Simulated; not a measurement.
# P2La2Au2Sn2S4, a composed functional: a self-consistent calculation at fixed positions

Program: an electronic-structure code (development build), plane waves with its own PAW datasets. The cell is a stack of two films. It was generated, and needn't be a real material.

## Input

Lengths are in Å, energies in eV and positions fractional. Keys for the starting density, mixing and convergence are left out.

```yaml
crystal:
  lattice:
    - [3.918096, -0.009978, 0.005146]
    - [0.017716, -6.93737, 0.00053]
    - [0.013773, -0.000799, 10.417953]
  atoms:
    - { symbol: P, position: [0.92793, 0.120328, 0.215543] }
    - { symbol: P, position: [0.371125, 0.619162, 0.082696] }
    - { symbol: La, position: [0.378761, 0.386222, 0.36732] }
    - { symbol: La, position: [0.343862, 0.879699, 0.372066] }
    - { symbol: Au, position: [0.89134, 0.61671, 0.219439] }
    - { symbol: Au, position: [0.397853, 0.098094, 0.066853] }
    - { symbol: Sn, position: [0.052558, 0.462273, 0.668386] }
    - { symbol: Sn, position: [0.567519, 0.462168, 0.899337] }
    - { symbol: S, position: [0.555482, 0.709444, 0.608384] }
    - { symbol: S, position: [0.045639, 0.7142, 0.822542] }
    - { symbol: S, position: [0.042457, 0.23091, 0.542319] }
    - { symbol: S, position: [0.544344, 0.237549, 0.743821] }
kpoints:
  mp_grid: { grid: [5, 3, 2], shift: [0.5, 0.5, 0.5] }
magnetization:
  spin_polarized: false
scf:
  occupations: { method: fermi_dirac, width: 0.0154 }
  lower_state_search: "off"
hamiltonian:
  pseudopotentials: { kind: paw }
  xc: { exchange: r2scan, correlation: pbe }
basis:
  ecutwfc: 500
```

## Result

- Free energy: -56070.9347 eV per cell, -4672.5779 eV per atom (its zero depends on the PAW datasets)
- Energy extrapolated to zero smearing: -56070.9330 eV per cell
- Valence electrons: 122
- k-points at the start of the run: 15
- Spin: not polarised

Electrons near each atom are the smooth valence density's integral over a sphere (radii in Å: P 1.39, La 1.40, Au 1.40, Sn 1.40, S 1.32). The spheres may overlap, only waves up to 11 Å⁻¹ are summed, and the values aren't ionic charges.

| Atom | Electrons |
|---|---|
| P 1 | 4.63 |
| P 2 | 4.75 |
| La 3 | 8.36 |
| La 4 | 8.24 |
| Au 5 | 18.10 |
| Au 6 | 17.76 |
| Sn 7 | 12.64 |
| Sn 8 | 12.41 |
| S 9 | 5.37 |
| S 10 | 5.32 |
| S 11 | 5.85 |
| S 12 | 5.51 |

Long-wave Fourier components of the smooth valence density, as its integral over the cell times exp(-iG·r), in electrons:

| h k l | d, Å | Re | Im |
|---|---|---|---|
| 0 0 1 | 10.418 | 8.23 | -11.7 |
| 0 1 0 | 6.937 | -24.3 | -4.11 |
| 0 1 1 | 5.775 | 13.1 | -15.0 |
| 0 1 -1 | 5.774 | -3.99 | 9.38 |
| 0 0 2 | 5.209 | -11.7 | -10.2 |
| 0 1 2 | 4.166 | 14.3 | -17.1 |
| 0 1 -2 | 4.165 | 21.0 | -7.07 |
| 1 0 0 | 3.918 | -6.69 | -7.95 |
| 1 0 1 | 3.671 | -15.6 | 1.15 |
| 1 0 -1 | 3.664 | -13.9 | 3.79 |
| 0 0 3 | 3.473 | 6.01 | 1.52 |
| 0 2 0 | 3.469 | 10.7 | -16.4 |
| 1 1 0 | 3.419 | -20.3 | -1.16 |
| 1 -1 0 | 3.404 | -4.90 | -22.2 |

This state isn't known to be the ground state.
